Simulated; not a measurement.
# LuPb2, PBEsol: a self-consistent calculation at fixed positions

Program: an electronic-structure code (development build), plane waves with its own PAW datasets. The cell matches entry 1522501 of the Crystallography Open Database, at 1.015 times its volume per atom.

## Input

Lengths are in Å, energies in eV and positions fractional. Keys for the starting density, mixing and convergence are left out.

```yaml
crystal:
  lattice:
    - [0.0, 3.724544, 0.0]
    - [3.724544, 0.0, 0.0]
    - [1.862272, 1.862272, -6.592646]
  atoms:
    - { symbol: Lu, position: [0.0, 0.0, 0.0] }
    - { symbol: Pb, position: [0.333, 0.333, 0.334] }
    - { symbol: Pb, position: [0.667, 0.667, 0.666] }
kpoints:
  mp_grid: { grid: [5, 5, 3], shift: [0.5, 0.5, 0.5] }
magnetization:
  spin_polarized: false
scf:
  occupations: { method: fermi_dirac }
  lower_state_search: "off"
hamiltonian:
  pseudopotentials: { kind: paw }
  xc: pbesol
basis:
  ecutwfc: 420
```

## Result

- Free energy: -38121.6232 eV per cell, -12707.2077 eV per atom (its zero depends on the PAW datasets)
- Energy extrapolated to zero smearing: -38121.5823 eV per cell
- Valence electrons: 53
- k-points at the start of the run: 24
- Spin: not polarised

Electrons near each atom are the smooth valence density's integral over a sphere (radii in Å: Lu 1.40, Pb 1.40). The spheres may overlap, only waves up to 11 Å⁻¹ are summed, and the values aren't ionic charges.

| Atom | Electrons |
|---|---|
| Lu 1 | 22.71 |
| Pb 2 | 11.99 |
| Pb 3 | 11.99 |

Long-wave Fourier components of the smooth valence density, as its integral over the cell times exp(-iG·r), in electrons:

| h k l | d, Å | Re | Im |
|---|---|---|---|
| 0 0 1 | 6.593 | 10.5 | 0.00 |
| 0 1 0 | 3.584 | 9.92 | 0.00 |
| 0 1 1 | 3.584 | 9.93 | 0.00 |
| 1 0 0 | 3.584 | 9.92 | 0.00 |
| 1 0 1 | 3.584 | 9.93 | 0.00 |
| 0 0 2 | 3.296 | 9.96 | 0.00 |
| 0 1 2 | 2.841 | 30.6 | 0.00 |
| 0 1 -1 | 2.841 | 30.6 | 0.00 |
| 1 0 2 | 2.841 | 30.6 | 0.00 |
| 1 0 -1 | 2.841 | 30.6 | 0.00 |
| 1 1 1 | 2.634 | 28.5 | 0.00 |
| 1 -1 0 | 2.634 | 28.5 | 0.00 |
| 1 1 0 | 2.446 | 9.09 | 0.00 |
| 1 1 2 | 2.446 | 9.09 | 0.00 |

This state isn't known to be the ground state.
